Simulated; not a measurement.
# O4Cu2Zr2, r2SCAN: a self-consistent calculation at fixed positions

Program: an electronic-structure code (development build), plane waves with its own PAW datasets. The cell is a known structure type with other elements put in, then strained and with its atoms displaced. It was generated, and needn't be a real material.

## Input

Lengths are in Å, energies in eV and positions fractional. Keys for the starting density, mixing and convergence are left out.

```yaml
crystal:
  lattice:
    - [3.160619, -0.043207, 0.020647]
    - [1.679006, -7.314099, -0.064426]
    - [-0.02245, -0.035581, -3.382392]
  atoms:
    - { symbol: O, position: [0.963165, 0.122634, 0.721052] }
    - { symbol: O, position: [0.098895, 0.870223, 0.263395] }
    - { symbol: O, position: [0.181216, 0.639753, 0.789762] }
    - { symbol: O, position: [0.774274, 0.345863, 0.241535] }
    - { symbol: Cu, position: [0.04854, 0.875689, 0.783194] }
    - { symbol: Cu, position: [0.936236, 0.125509, 0.231598] }
    - { symbol: Zr, position: [0.306793, 0.353209, 0.740724] }
    - { symbol: Zr, position: [0.651474, 0.659808, 0.243483] }
kpoints:
  mp_grid: { grid: [6, 3, 5], shift: [0.5, 0.5, 0.5] }
magnetization:
  spin_polarized: false
scf:
  occupations: { method: gaussian, width: 0.0331 }
  lower_state_search: "off"
hamiltonian:
  pseudopotentials: { kind: paw }
  xc: r2scan
basis:
  ecutwfc: 500
```

## Result

- Free energy: -23923.4191 eV per cell, -2990.4274 eV per atom (its zero depends on the PAW datasets)
- Energy extrapolated to zero smearing: -23923.4179 eV per cell
- Valence electrons: 86
- k-points at the start of the run: 45
- Spin: not polarised

Electrons near each atom are the smooth valence density's integral over a sphere (radii in Å: O 0.95, Cu 1.40, Zr 1.40). The spheres may overlap, only waves up to 11 Å⁻¹ are summed, and the values aren't ionic charges.

| Atom | Electrons |
|---|---|
| O 1 | 6.10 |
| O 2 | 6.13 |
| O 3 | 5.96 |
| O 4 | 6.01 |
| Cu 5 | 21.57 |
| Cu 6 | 21.81 |
| Zr 7 | 10.39 |
| Zr 8 | 10.45 |

Long-wave Fourier components of the smooth valence density, as its integral over the cell times exp(-iG·r), in electrons:

| h k l | d, Å | Re | Im |
|---|---|---|---|
| 0 1 0 | 7.289 | 14.8 | 0.27 |
| 0 2 0 | 3.645 | -7.75 | 0.19 |
| 0 0 1 | 3.382 | 4.98 | -0.37 |
| 1 1 0 | 3.106 | 34.8 | 0.19 |
| 0 1 1 | 3.092 | -9.41 | 1.83 |
| 1 0 0 | 3.071 | 32.5 | -0.69 |
| 0 1 -1 | 3.043 | 12.9 | 2.99 |
| 1 2 0 | 2.683 | 14.9 | -1.54 |
| 1 -1 0 | 2.616 | 16.3 | 0.98 |
| 0 2 1 | 2.505 | -20.2 | 2.35 |
| 0 2 -1 | 2.453 | 19.3 | -1.54 |
| 0 3 0 | 2.430 | -8.41 | -0.29 |
| 1 1 -1 | 2.297 | 24.1 | 4.13 |
| 1 0 -1 | 2.293 | -16.1 | -3.07 |

This state isn't known to be the ground state.
